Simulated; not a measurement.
# ScI2, r2SCAN: a self-consistent calculation at fixed positions

Program: an electronic-structure code (development build), plane waves with its own PAW datasets. The cell is a known structure type with other elements put in, then strained and with its atoms displaced. It was generated, and needn't be a real material.

## Input

Lengths are in Å, energies in eV and positions fractional. Keys for the starting density, mixing and convergence are left out.

```yaml
crystal:
  lattice:
    - [4.572104, -0.022504, -0.049833]
    - [-2.305541, 3.580448, 0.177444]
    - [-0.08075, 0.285394, 6.989661]
  atoms:
    - { symbol: Sc, position: [0.995147, 0.939438, 0.034497] }
    - { symbol: I, position: [0.401533, 0.690631, 0.292792] }
    - { symbol: I, position: [0.676733, 0.373323, 0.753131] }
kpoints:
  mp_grid: { grid: [5, 5, 3], shift: [0.5, 0.0, 0.0] }
magnetization:
  spin_polarized: false
scf:
  occupations: { method: fermi_dirac }
  lower_state_search: "off"
hamiltonian:
  pseudopotentials: { kind: paw }
  xc: r2scan
basis:
  ecutwfc: 500
```

## Result

- Free energy: -17199.9290 eV per cell, -5733.3097 eV per atom (its zero depends on the PAW datasets)
- Energy extrapolated to zero smearing: -17199.8661 eV per cell
- Valence electrons: 45
- k-points at the start of the run: 38
- Spin: not polarised

Electrons near each atom are the smooth valence density's integral over a sphere (radii in Å: Sc 1.40, I 1.40). The spheres may overlap, only waves up to 11 Å⁻¹ are summed, and the values aren't ionic charges.

| Atom | Electrons |
|---|---|
| Sc 1 | 9.30 |
| I 2 | 15.11 |
| I 3 | 15.10 |

Long-wave Fourier components of the smooth valence density, as its integral over the cell times exp(-iG·r), in electrons:

| h k l | d, Å | Re | Im |
|---|---|---|---|
| 0 0 1 | 6.970 | 5.56 | -1.48 |
| 1 -1 0 | 3.862 | 0.05 | -2.27 |
| 1 0 0 | 3.831 | -7.82 | 4.08 |
| 0 1 0 | 3.560 | -5.69 | 5.18 |
| 0 0 2 | 3.485 | -14.8 | 3.33 |
| 1 -1 -1 | 3.473 | -13.8 | -3.02 |
| 1 0 1 | 3.396 | -7.22 | 4.51 |
| 1 0 -1 | 3.320 | 24.7 | -0.18 |
| 1 -1 1 | 3.291 | 26.8 | -7.69 |
| 0 1 1 | 3.283 | 25.0 | -5.50 |
| 0 1 -1 | 3.068 | -10.5 | 4.57 |
| 1 -1 -2 | 2.673 | 14.6 | 2.68 |
| 1 0 2 | 2.613 | 17.6 | -9.53 |
| 0 1 2 | 2.601 | 10.5 | -2.99 |

This state isn't known to be the ground state.
